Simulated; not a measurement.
# Ba4Ge2Ga2N2, PBE: a self-consistent calculation at fixed positions

Program: an electronic-structure code (development build), plane waves with its own PAW datasets. The cell is strained, with displaced atoms. It was generated, and needn't be a real material.

## Input

Lengths are in Å, energies in eV and positions fractional. Keys for the starting density, mixing and convergence are left out.

```yaml
crystal:
  lattice:
    - [7.425214, 0.011196, 0.055432]
    - [0.006502, 4.292825, -0.010049]
    - [-3.018182, -0.025689, 8.791364]
  atoms:
    - { symbol: Ba, position: [0.822256, 0.240233, 0.039213] }
    - { symbol: Ba, position: [0.203162, 0.749349, 0.952194] }
    - { symbol: Ba, position: [0.81188, 0.250384, 0.609401] }
    - { symbol: Ba, position: [0.190844, 0.773327, 0.396105] }
    - { symbol: Ge, position: [0.32288, 0.255981, 0.697954] }
    - { symbol: Ge, position: [0.654437, 0.755862, 0.302079] }
    - { symbol: Ga, position: [0.458838, 0.229397, 0.241138] }
    - { symbol: Ga, position: [0.534795, 0.777169, 0.758964] }
    - { symbol: "N", position: [0.17444, 0.253831, 0.165359] }
    - { symbol: "N", position: [0.806906, 0.797945, 0.819813] }
kpoints:
  mp_grid: { grid: [3, 4, 2], shift: [0.5, 0.5, 0.5] }
magnetization:
  spin_polarized: false
scf:
  occupations: { method: fermi_dirac }
  lower_state_search: "off"
hamiltonian:
  pseudopotentials: { kind: paw }
  xc: pbe
basis:
  ecutwfc: 420
```

## Result

- Free energy: -40727.9801 eV per cell, -4072.7980 eV per atom (its zero depends on the PAW datasets)
- Energy extrapolated to zero smearing: -40727.9701 eV per cell
- Valence electrons: 104
- k-points at the start of the run: 12
- Spin: not polarised

Electrons near each atom are the smooth valence density's integral over a sphere (radii in Å: Ba 1.40, Ge 1.40, Ga 1.40, N 1.02). The spheres may overlap, only waves up to 11 Å⁻¹ are summed, and the values aren't ionic charges.

| Atom | Electrons |
|---|---|
| Ba 1 | 7.43 |
| Ba 2 | 7.38 |
| Ba 3 | 7.37 |
| Ba 4 | 7.37 |
| Ge 5 | 12.87 |
| Ge 6 | 12.87 |
| Ga 7 | 12.15 |
| Ga 8 | 12.22 |
| N 9 | 4.67 |
| N 10 | 4.69 |

Long-wave Fourier components of the smooth valence density, as its integral over the cell times exp(-iG·r), in electrons:

| h k l | d, Å | Re | Im |
|---|---|---|---|
| 0 0 1 | 8.814 | 0.47 | 0.89 |
| 1 0 0 | 7.041 | -21.0 | -1.69 |
| 1 0 -1 | 6.621 | 2.99 | -1.12 |
| 1 0 1 | 4.807 | 8.29 | 0.83 |
| 1 0 -2 | 4.420 | 36.0 | 1.88 |
| 0 0 2 | 4.407 | -32.2 | -0.03 |
| 0 1 0 | 4.293 | 5.49 | -0.36 |
| 0 1 -1 | 3.867 | 3.20 | -0.88 |
| 0 1 1 | 3.852 | -2.49 | -0.27 |
| 2 0 -1 | 3.699 | 17.0 | 4.47 |
| 1 1 0 | 3.667 | -15.3 | -1.06 |
| 1 -1 0 | 3.663 | 10.9 | 4.22 |
| 1 1 -1 | 3.610 | -1.29 | 0.36 |
| 1 -1 -1 | 3.594 | 5.10 | 1.33 |

This state isn't known to be the ground state.
